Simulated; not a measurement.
# Cd3ZnRu, PBE: a self-consistent calculation at fixed positions

Program: an electronic-structure code (development build), plane waves with its own PAW datasets. The cell is a known structure type with other elements put in, at an estimated volume. It was generated, and needn't be a real material.

## Input

Lengths are in Å, energies in eV and positions fractional. Keys for the starting density, mixing and convergence are left out.

```yaml
crystal:
  lattice:
    - [4.588761, 0.0, 0.0]
    - [0.0, 4.588761, 0.0]
    - [0.0, 0.0, 4.588761]
  atoms:
    - { symbol: Cd, position: [0.0, 0.5, 0.5] }
    - { symbol: Cd, position: [0.5, 0.0, 0.5] }
    - { symbol: Cd, position: [0.5, 0.5, 0.0] }
    - { symbol: Zn, position: [0.0, 0.0, 0.0] }
    - { symbol: Ru, position: [0.5, 0.5, 0.5] }
kpoints:
  mp_grid: { grid: [4, 4, 4], shift: [0.0, 0.0, 0.0] }
magnetization:
  spin_polarized: false
scf:
  occupations: { method: cold, width: 0.012 }
  lower_state_search: "off"
hamiltonian:
  pseudopotentials: { kind: paw }
  xc: pbe
basis:
  ecutwfc: 420
```

## Result

- Free energy: -33953.9705 eV per cell, -6790.7941 eV per atom (its zero depends on the PAW datasets)
- Energy extrapolated to zero smearing: -33953.9705 eV per cell
- Valence electrons: 88
- k-points at the start of the run: 10
- Spin: not polarised

Electrons near each atom are the smooth valence density's integral over a sphere (radii in Å: Cd 1.40, Zn 1.40, Ru 1.40). The spheres may overlap, only waves up to 11 Å⁻¹ are summed, and the values aren't ionic charges.

| Atom | Electrons |
|---|---|
| Cd 1 | 19.25 |
| Cd 2 | 19.25 |
| Cd 3 | 19.25 |
| Zn 4 | 10.88 |
| Ru 5 | 16.30 |

Long-wave Fourier components of the smooth valence density, as its integral over the cell times exp(-iG·r), in electrons:

| h k l | d, Å | Re | Im |
|---|---|---|---|
| 0 0 1 | 4.589 | -19.4 | 0.00 |
| 0 1 0 | 4.589 | -19.4 | 0.00 |
| 1 0 0 | 4.589 | -19.4 | 0.00 |
| 0 1 1 | 3.245 | 5.08 | 0.00 |
| 0 1 -1 | 3.245 | 5.08 | 0.00 |
| 1 0 1 | 3.245 | 5.08 | 0.00 |
| 1 0 -1 | 3.245 | 5.08 | 0.00 |
| 1 1 0 | 3.245 | 5.08 | 0.00 |
| 1 -1 0 | 3.245 | 5.08 | 0.00 |
| 1 1 1 | 2.649 | 36.0 | 0.00 |
| 1 1 -1 | 2.649 | 36.0 | 0.00 |
| 1 -1 1 | 2.649 | 36.0 | 0.00 |
| 1 -1 -1 | 2.649 | 36.0 | 0.00 |
| 0 0 2 | 2.294 | 46.5 | 0.00 |

This state isn't known to be the ground state.
